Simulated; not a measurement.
# COH4, HSE06: a self-consistent calculation at fixed positions

Program: an electronic-structure code (development build), plane waves with its own PAW datasets. The system is an isolated atom, molecule or cluster in a periodic box.

## Input

Lengths are in Å, energies in eV and positions fractional. Keys for the starting density, mixing and convergence are left out.

```yaml
crystal:
  lattice:
    - [12.765561, 0.0, 0.0]
    - [0.0, 11.678496, 0.0]
    - [0.0, 0.0, 11.762463]
  atoms:
    - { symbol: C, position: [0.456277537, 0.503757585, 0.514498317] }
    - { symbol: O, position: [0.557207553, 0.552336439, 0.537326593] }
    - { symbol: H, position: [0.452042515, 0.472390462, 0.429767447] }
    - { symbol: H, position: [0.438907627, 0.432857426, 0.570232553] }
    - { symbol: H, position: [0.395996989, 0.567142574, 0.525929733] }
    - { symbol: H, position: [0.604003011, 0.495849487, 0.517144863] }
kpoints:
  mp_grid: { grid: [1, 1, 1], shift: [0, 0, 0] }
magnetization:
  spin_polarized: false
scf:
  occupations: { method: gaussian, width: 0.0761 }
hamiltonian:
  pseudopotentials: { kind: paw }
  xc: hse06
basis:
  ecutwfc: 420
```

## Result

- Free energy: -881.7904 eV per cell, -146.9651 eV per atom (its zero depends on the PAW datasets)
- Valence electrons: 14
- k-points at the start of the run: 1
- Spin: not polarised

Electrons near each atom are the smooth valence density's integral over a sphere (radii in Å: C 1.06, O 0.95, H 0.66). The spheres may overlap, only waves up to 11 Å⁻¹ are summed, and the values aren't ionic charges.

| Atom | Electrons |
|---|---|
| C 1 | 4.79 |
| O 2 | 6.02 |
| H 3 | 0.93 |
| H 4 | 0.91 |
| H 5 | 0.90 |
| H 6 | 1.19 |

Long-wave Fourier components of the smooth valence density, as its integral over the cell times exp(-iG·r), in electrons:

| h k l | d, Å | Re | Im |
|---|---|---|---|
| 1 0 0 | 12.766 | -12.7 | 0.41 |
| 0 0 1 | 11.762 | -13.2 | 2.04 |
| 0 1 0 | 11.678 | -13.1 | 1.95 |
| 1 0 1 | 8.650 | 11.6 | -2.24 |
| 1 0 -1 | 8.650 | 12.3 | 1.42 |
| 1 1 0 | 8.617 | 11.2 | -2.11 |
| 1 -1 0 | 8.617 | 12.5 | 1.37 |
| 0 1 1 | 8.287 | 11.9 | -3.76 |
| 0 1 -1 | 8.287 | 12.8 | -0.02 |
| 1 1 1 | 6.951 | -9.84 | 3.57 |
| 1 1 -1 | 6.951 | -11.3 | 0.54 |
| 1 -1 1 | 6.951 | -11.9 | 0.53 |
| 1 -1 -1 | 6.951 | -11.7 | -3.16 |
| 2 0 0 | 6.383 | 9.20 | -0.77 |

This state isn't known to be the ground state.
